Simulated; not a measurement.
# TiB2, HSE06: a self-consistent calculation at fixed positions

Program: an electronic-structure code (development build), plane waves with its own PAW datasets. The cell is a known structure type with other elements put in, at an estimated volume. It was generated, and needn't be a real material.

## Input

Lengths are in Å, energies in eV and positions fractional. Keys for the starting density, mixing and convergence are left out.

```yaml
crystal:
  lattice:
    - [3.059208, 0.0, 0.0]
    - [-1.529604, 2.649356, 0.0]
    - [0.0, 0.0, 3.131068]
  atoms:
    - { symbol: Ti, position: [0.0, 0.0, 0.0], spin: 1.0 }
    - { symbol: B, position: [0.3333, 0.6667, 0.5], spin: 0.0 }
    - { symbol: B, position: [0.6666, 0.3333, 0.5], spin: 0.0 }
kpoints:
  mp_grid: { grid: [4, 4, 4], shift: [0, 0, 0] }
magnetization:
  spin_polarized: true
scf:
  occupations: { method: fermi_dirac, width: 0.0644 }
hamiltonian:
  pseudopotentials: { kind: paw }
  xc: hse06
basis:
  ecutwfc: 420
```

## Result

The hybrid ran on the mesh above. Its free energy and density were then corrected to a 7×7×6 mesh, by adding the change that a PBE run showed between the two meshes.

- Free energy: -2814.4985 eV per cell, -938.1662 eV per atom (its zero depends on the PAW datasets)
- Valence electrons: 18
- k-points at the start of the run: 21
- Spin: collinear, with every site's spin moment under 0.01 μB

Electrons near each atom are the smooth valence density's integral over a sphere (radii in Å: Ti 1.40, B 1.15). The spheres may overlap, only waves up to 11 Å⁻¹ are summed, and the values aren't ionic charges.

| Atom | Electrons |
|---|---|
| Ti 1 | 11.47 |
| B 2 | 3.44 |
| B 3 | 3.44 |

Long-wave Fourier components of the smooth valence density, as its integral over the cell times exp(-iG·r), in electrons:

| h k l | d, Å | Re | Im |
|---|---|---|---|
| 0 0 1 | 3.131 | 4.56 | 0.00 |
| 0 1 0 | 2.649 | 5.33 | 0.00 |
| 1 0 0 | 2.649 | 5.33 | 0.00 |
| 1 -1 0 | 2.649 | 5.33 | 0.00 |
| 0 1 1 | 2.022 | 5.36 | 0.00 |
| 0 1 -1 | 2.022 | 5.36 | 0.00 |
| 1 0 1 | 2.022 | 5.36 | 0.00 |
| 1 0 -1 | 2.022 | 5.36 | 0.00 |
| 1 -1 1 | 2.022 | 5.36 | 0.00 |
| 1 -1 -1 | 2.022 | 5.36 | 0.00 |
| 0 0 2 | 1.565 | 3.48 | 0.00 |
| 1 1 0 | 1.530 | 3.19 | 0.00 |
| 1 -2 0 | 1.530 | 3.19 | 0.00 |
| 2 -1 0 | 1.530 | 3.19 | 0.00 |

This state isn't known to be the ground state.
